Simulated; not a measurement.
# Sr2Hg2Bi2, r2SCAN: a self-consistent calculation at fixed positions

Program: an electronic-structure code (development build), plane waves with its own PAW datasets. The cell is a known structure type with other elements put in, at an estimated volume. It was generated, and needn't be a real material.

## Input

Lengths are in Å, energies in eV and positions fractional. Keys for the starting density, mixing and convergence are left out.

```yaml
crystal:
  lattice:
    - [2.4388, 4.224124, 0.0]
    - [-2.4388, 4.224124, 0.0]
    - [0.0, 0.0, 8.826474]
  atoms:
    - { symbol: Sr, position: [0.3333, 0.3334, 0.25] }
    - { symbol: Sr, position: [0.6666, 0.6667, 0.75] }
    - { symbol: Hg, position: [0.0, 0.0, 0.0] }
    - { symbol: Hg, position: [0.0, 0.0, 0.5] }
    - { symbol: Bi, position: [0.3333, 0.3334, 0.75] }
    - { symbol: Bi, position: [0.6666, 0.6667, 0.25] }
kpoints:
  mp_grid: { grid: [4, 4, 2], shift: [0.0, 0.0, 0.5] }
magnetization:
  spin_polarized: false
scf:
  occupations: { method: fermi_dirac }
  lower_state_search: "off"
hamiltonian:
  pseudopotentials: { kind: paw }
  xc: r2scan
basis:
  ecutwfc: 500
```

## Result

- Free energy: -59587.8276 eV per cell, -9931.3046 eV per atom (its zero depends on the PAW datasets)
- Energy extrapolated to zero smearing: -59587.7919 eV per cell
- Valence electrons: 90
- k-points at the start of the run: 7
- Spin: not polarised

Electrons near each atom are the smooth valence density's integral over a sphere (radii in Å: Sr 1.40, Hg 1.40, Bi 1.40). The spheres may overlap, only waves up to 11 Å⁻¹ are summed, and the values aren't ionic charges.

| Atom | Electrons |
|---|---|
| Sr 1 | 8.25 |
| Sr 2 | 8.25 |
| Hg 3 | 18.52 |
| Hg 4 | 18.52 |
| Bi 5 | 13.11 |
| Bi 6 | 13.11 |

Long-wave Fourier components of the smooth valence density, as its integral over the cell times exp(-iG·r), in electrons:

| h k l | d, Å | Re | Im |
|---|---|---|---|
| 0 0 2 | 4.413 | -3.50 | 0.00 |
| 0 1 0 | 4.224 | 14.2 | 0.01 |
| 1 0 0 | 4.224 | 14.2 | -0.01 |
| 1 1 0 | 4.224 | 14.2 | 0.00 |
| 0 1 1 | 3.810 | 7.04 | 0.00 |
| 0 1 -1 | 3.810 | -7.04 | 0.00 |
| 1 0 1 | 3.810 | 7.04 | 0.00 |
| 1 0 -1 | 3.810 | -7.04 | 0.00 |
| 1 1 1 | 3.810 | -7.05 | 0.00 |
| 1 1 -1 | 3.810 | 7.05 | 0.00 |
| 0 1 2 | 3.052 | 38.2 | 0.00 |
| 0 1 -2 | 3.052 | 38.2 | 0.00 |
| 1 0 2 | 3.052 | 38.2 | 0.00 |
| 1 0 -2 | 3.052 | 38.2 | 0.00 |

This state isn't known to be the ground state.
